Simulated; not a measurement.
# Zr2Al4C5, a composed functional: a self-consistent calculation at fixed positions

Program: an electronic-structure code (development build), plane waves with its own PAW datasets. The cell is a known structure type with other elements put in, at an estimated volume, with no exact symmetry. It was generated, and needn't be a real material.

## Input

Lengths are in Å, energies in eV and positions fractional. Keys for the starting density, mixing and convergence are left out.

```yaml
crystal:
  lattice:
    - [3.21329797, 0.06336521, 0.00503833]
    - [-1.55177321, 2.85782034, -0.03995713]
    - [-1.56765544, 0.75384782, 14.0618247]
  atoms:
    - { symbol: Zr, position: [0.62724, 0.355041, 0.891831] }
    - { symbol: Al, position: [0.192579, 0.837068, 0.527911] }
    - { symbol: Al, position: [0.366439, 0.609915, 0.055815] }
    - { symbol: C, position: [0.995681, 0.983748, 0.995332] }
    - { symbol: C, position: [0.271783, 0.725265, 0.797296] }
    - { symbol: Al, position: [0.055267, 0.940769, 0.210056] }
    - { symbol: Zr, position: [0.904465, 0.088849, 0.693152] }
    - { symbol: C, position: [0.524975, 0.452496, 0.596084] }
    - { symbol: C, position: [0.40417, 0.618429, 0.195818] }
    - { symbol: Al, position: [0.408163, 0.511689, 0.349177] }
    - { symbol: C, position: [0.105337, 0.852329, 0.385932] }
kpoints:
  mp_grid: { grid: [6, 6, 2], shift: [0.5, 0.5, 0.0] }
magnetization:
  spin_polarized: false
scf:
  occupations: { method: gaussian, width: 0.026 }
  lower_state_search: "off"
hamiltonian:
  pseudopotentials: { kind: paw }
  xc: { exchange: r2scan, correlation: pbesol }
basis:
  ecutwfc: 500
```

## Result

- Free energy: -11842.5735 eV per cell, -1076.5976 eV per atom (its zero depends on the PAW datasets)
- Energy extrapolated to zero smearing: -11842.5726 eV per cell
- Valence electrons: 56
- k-points at the start of the run: 36
- Spin: not polarised

Electrons near each atom are the smooth valence density's integral over a sphere (radii in Å: Zr 1.40, Al 1.40, C 1.06). The spheres may overlap, only waves up to 11 Å⁻¹ are summed, and the values aren't ionic charges.

| Atom | Electrons |
|---|---|
| Zr 1 | 10.24 |
| Al 2 | 2.63 |
| Al 3 | 2.85 |
| C 4 | 4.00 |
| C 5 | 3.92 |
| Al 6 | 3.19 |
| Zr 7 | 10.21 |
| C 8 | 3.99 |
| C 9 | 4.27 |
| Al 10 | 3.03 |
| C 11 | 4.07 |

Long-wave Fourier components of the smooth valence density, as its integral over the cell times exp(-iG·r), in electrons:

| h k l | d, Å | Re | Im |
|---|---|---|---|
| 0 0 1 | 14.073 | 4.05 | 12.4 |
| 0 0 2 | 7.037 | -4.97 | 2.41 |
| 0 0 3 | 4.691 | 4.05 | 4.01 |
| 0 0 4 | 3.518 | -5.36 | 8.18 |
| 0 1 0 | 2.885 | 0.54 | -1.03 |
| 0 1 1 | 2.851 | 4.76 | -0.27 |
| 1 0 0 | 2.846 | 0.19 | 1.26 |
| 1 0 -1 | 2.832 | 3.47 | 0.94 |
| 0 0 5 | 2.815 | 1.25 | -0.16 |
| 0 1 -1 | 2.803 | -8.53 | -3.30 |
| 1 -1 -1 | 2.753 | -0.49 | -1.77 |
| 1 0 1 | 2.749 | -8.22 | 2.74 |
| 1 -1 0 | 2.744 | 4.35 | -0.87 |
| 1 0 -2 | 2.711 | -1.01 | 2.70 |

This state isn't known to be the ground state.
